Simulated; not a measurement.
# F6FeNb, a composed functional: a self-consistent calculation at fixed positions

Program: an electronic-structure code (development build), plane waves with its own PAW datasets. The cell is strained, with displaced atoms. It was generated, and needn't be a real material.

## Input

Lengths are in Å, energies in eV and positions fractional. Keys for the starting density, mixing and convergence are left out.

```yaml
crystal:
  lattice:
    - [2.725061, 4.708146, -0.002348]
    - [-2.723717, 4.707371, 0.009085]
    - [-0.010442, -3.135106, 4.755941]
  atoms:
    - { symbol: F, position: [0.349172, 0.1693, 0.264917] }
    - { symbol: F, position: [0.722598, 0.350407, 0.252416] }
    - { symbol: F, position: [0.170435, 0.742486, 0.265874] }
    - { symbol: F, position: [0.641555, 0.830069, 0.735061] }
    - { symbol: F, position: [0.276004, 0.634458, 0.732678] }
    - { symbol: F, position: [0.830915, 0.25223, 0.734049] }
    - { symbol: Fe, position: [0.002263, 0.002772, 0.00693] }
    - { symbol: Nb, position: [0.49472, 0.492309, 0.490831] }
kpoints:
  mp_grid: { grid: [4, 4, 4], shift: [0.0, 0.0, 0.5] }
magnetization:
  spin_polarized: false
scf:
  occupations: { method: fermi_dirac }
  lower_state_search: "off"
hamiltonian:
  pseudopotentials: { kind: paw }
  xc: { exchange: { slater: 0.87, pbe: 0.13 }, correlation: pbe }
basis:
  ecutwfc: 420
```

## Result

- Free energy: -13546.6954 eV per cell, -1693.3369 eV per atom (its zero depends on the PAW datasets)
- Energy extrapolated to zero smearing: -13546.5317 eV per cell
- Valence electrons: 71
- k-points at the start of the run: 32
- Spin: not polarised

Electrons near each atom are the smooth valence density's integral over a sphere (radii in Å: F 0.96, Fe 1.40, Nb 1.40). The spheres may overlap, only waves up to 11 Å⁻¹ are summed, and the values aren't ionic charges.

| Atom | Electrons |
|---|---|
| F 1 | 6.71 |
| F 2 | 6.71 |
| F 3 | 6.70 |
| F 4 | 6.67 |
| F 5 | 6.71 |
| F 6 | 6.68 |
| Fe 7 | 15.31 |
| Nb 8 | 12.28 |

Long-wave Fourier components of the smooth valence density, as its integral over the cell times exp(-iG·r), in electrons:

| h k l | d, Å | Re | Im |
|---|---|---|---|
| 0 0 1 | 4.758 | 0.99 | -1.12 |
| 0 1 0 | 4.483 | 2.15 | -1.03 |
| 1 0 0 | 4.475 | 0.66 | -0.72 |
| 1 1 -1 | 4.469 | 1.64 | -0.12 |
| 1 0 -1 | 3.940 | 29.6 | 0.95 |
| 1 1 0 | 3.932 | 30.1 | 0.56 |
| 0 1 -1 | 3.926 | 28.9 | 0.08 |
| 0 1 1 | 2.852 | 10.4 | -0.59 |
| 1 1 -2 | 2.842 | 10.2 | 1.05 |
| 1 0 1 | 2.842 | 10.3 | 0.28 |
| 1 -1 0 | 2.724 | 4.95 | 0.56 |
| 2 1 -1 | 2.720 | 3.38 | -0.22 |
| 1 2 -1 | 2.719 | 3.82 | 0.07 |
| 1 0 -2 | 2.446 | 5.68 | 1.07 |

This state isn't known to be the ground state.
